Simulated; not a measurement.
# Hg4O4, r2SCAN: a self-consistent calculation at fixed positions

Program: an electronic-structure code (development build), plane waves with its own PAW datasets. The cell matches entry 9012530 of the Crystallography Open Database, at 0.993 times its volume per atom.

## Input

Lengths are in Å, energies in eV and positions fractional. Keys for the starting density, mixing and convergence are left out.

```yaml
crystal:
  lattice:
    - [6.597784, 0.0, 0.0]
    - [0.0, 5.50818, 0.0]
    - [0.0, 0.0, 3.513849]
  atoms:
    - { symbol: Hg, position: [0.1136, 0.25, 0.2456] }
    - { symbol: Hg, position: [0.3864, 0.75, 0.7456] }
    - { symbol: Hg, position: [0.6136, 0.25, 0.2544] }
    - { symbol: Hg, position: [0.8864, 0.75, 0.7544] }
    - { symbol: O, position: [0.3592, 0.25, 0.5955] }
    - { symbol: O, position: [0.1408, 0.75, 0.0955] }
    - { symbol: O, position: [0.8592, 0.25, 0.9045] }
    - { symbol: O, position: [0.6408, 0.75, 0.4045] }
kpoints:
  mp_grid: { grid: [3, 3, 5], shift: [0.5, 0.0, 0.5] }
magnetization:
  spin_polarized: false
scf:
  occupations: { method: fermi_dirac, width: 0.1079 }
  lower_state_search: "off"
hamiltonian:
  pseudopotentials: { kind: paw }
  xc: r2scan
basis:
  ecutwfc: 500
```

## Result

- Free energy: -57578.3834 eV per cell, -7197.2979 eV per atom (its zero depends on the PAW datasets)
- Energy extrapolated to zero smearing: -57578.3833 eV per cell
- Valence electrons: 104
- k-points at the start of the run: 12
- Spin: not polarised

Electrons near each atom are the smooth valence density's integral over a sphere (radii in Å: Hg 1.40, O 0.95). The spheres may overlap, only waves up to 11 Å⁻¹ are summed, and the values aren't ionic charges.

| Atom | Electrons |
|---|---|
| Hg 1 | 18.66 |
| Hg 2 | 18.66 |
| Hg 3 | 18.66 |
| Hg 4 | 18.66 |
| O 5 | 5.61 |
| O 6 | 5.61 |
| O 7 | 5.61 |
| O 8 | 5.61 |

Long-wave Fourier components of the smooth valence density, as its integral over the cell times exp(-iG·r), in electrons:

| h k l | d, Å | Re | Im |
|---|---|---|---|
| 2 0 0 | 3.299 | 3.92 | 0.00 |
| 1 0 1 | 3.101 | 10.5 | 0.00 |
| 1 0 -1 | 3.101 | 10.5 | 0.00 |
| 0 1 1 | 2.962 | -39.3 | 0.00 |
| 0 1 -1 | 2.962 | 39.3 | 0.00 |
| 2 1 0 | 2.830 | -30.2 | 0.00 |
| 2 -1 0 | 2.830 | 30.2 | 0.00 |
| 0 2 0 | 2.754 | -62.8 | 0.00 |
| 1 1 1 | 2.703 | 9.63 | 0.00 |
| 1 1 -1 | 2.703 | 9.63 | 0.00 |
| 1 -1 1 | 2.703 | -9.63 | 0.00 |
| 1 -1 -1 | 2.703 | -9.63 | 0.00 |
| 2 0 1 | 2.405 | -48.4 | 0.00 |
| 2 0 -1 | 2.405 | 48.4 | 0.00 |

This state isn't known to be the ground state.
